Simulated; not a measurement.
# Cd2W4O8, r2SCAN: a self-consistent calculation at fixed positions

Program: an electronic-structure code (development build), plane waves with its own PAW datasets. The cell is a known structure type with other elements put in, then strained and with its atoms displaced. It was generated, and needn't be a real material.

## Input

Lengths are in Å, energies in eV and positions fractional. Keys for the starting density, mixing and convergence are left out.

```yaml
crystal:
  lattice:
    - [0.040135, 4.48791, 4.171097]
    - [4.393224, 0.08383, 4.127402]
    - [4.447998, 4.498989, 0.029056]
  atoms:
    - { symbol: Cd, position: [0.031207, 0.977407, 0.969307] }
    - { symbol: Cd, position: [0.235469, 0.281731, 0.214507] }
    - { symbol: W, position: [0.61794, 0.6415, 0.629499] }
    - { symbol: W, position: [0.142063, 0.637077, 0.603857] }
    - { symbol: W, position: [0.630853, 0.616466, 0.089656] }
    - { symbol: W, position: [0.631797, 0.127153, 0.620483] }
    - { symbol: O, position: [0.369687, 0.349025, 0.377307] }
    - { symbol: O, position: [0.428123, 0.873852, 0.834464] }
    - { symbol: O, position: [0.380136, 0.362767, 0.845246] }
    - { symbol: O, position: [0.839367, 0.439026, 0.869211] }
    - { symbol: O, position: [0.826038, 0.402864, 0.389196] }
    - { symbol: O, position: [0.859352, 0.841063, 0.8942] }
    - { symbol: O, position: [0.420594, 0.818284, 0.370036] }
    - { symbol: O, position: [0.87194, 0.81788, 0.414097] }
kpoints:
  mp_grid: { grid: [4, 4, 4], shift: [0.0, 0.5, 0.5] }
magnetization:
  spin_polarized: false
scf:
  occupations: { method: fermi_dirac, width: 0.0131 }
  lower_state_search: "off"
hamiltonian:
  pseudopotentials: { kind: paw }
  xc: r2scan
basis:
  ecutwfc: 500
```

## Result

- Free energy: -62663.6251 eV per cell, -4475.9732 eV per atom (its zero depends on the PAW datasets)
- Energy extrapolated to zero smearing: -62663.6224 eV per cell
- Valence electrons: 144
- k-points at the start of the run: 32
- Spin: not polarised

Electrons near each atom are the smooth valence density's integral over a sphere (radii in Å: Cd 1.40, W 1.40, O 0.95). The spheres may overlap, only waves up to 11 Å⁻¹ are summed, and the values aren't ionic charges.

| Atom | Electrons |
|---|---|
| Cd 1 | 19.14 |
| Cd 2 | 19.53 |
| W 3 | 13.44 |
| W 4 | 12.84 |
| W 5 | 13.50 |
| W 6 | 13.01 |
| O 7 | 5.79 |
| O 8 | 6.04 |
| O 9 | 5.91 |
| O 10 | 6.02 |
| O 11 | 5.87 |
| O 12 | 5.91 |
| O 13 | 5.87 |
| O 14 | 5.92 |

Long-wave Fourier components of the smooth valence density, as its integral over the cell times exp(-iG·r), in electrons:

| h k l | d, Å | Re | Im |
|---|---|---|---|
| 1 1 1 | 5.047 | -0.06 | 0.52 |
| 0 0 1 | 5.002 | 2.97 | 5.10 |
| 1 0 0 | 4.991 | -2.31 | -0.73 |
| 0 1 0 | 4.922 | -5.66 | 6.29 |
| 1 0 1 | 4.450 | -0.99 | -5.24 |
| 0 1 1 | 4.400 | -3.73 | 5.19 |
| 1 1 0 | 4.134 | -4.25 | 0.45 |
| 1 1 2 | 3.163 | 27.5 | 5.52 |
| 1 -1 0 | 3.096 | 28.1 | -3.33 |
| 2 1 1 | 3.055 | 27.4 | 3.58 |
| 1 0 -1 | 3.018 | 27.3 | -2.04 |
| 1 2 1 | 3.007 | 27.0 | 5.13 |
| 0 1 -1 | 3.003 | 26.6 | -7.52 |
| 2 1 2 | 2.690 | 24.2 | -13.5 |

This state isn't known to be the ground state.
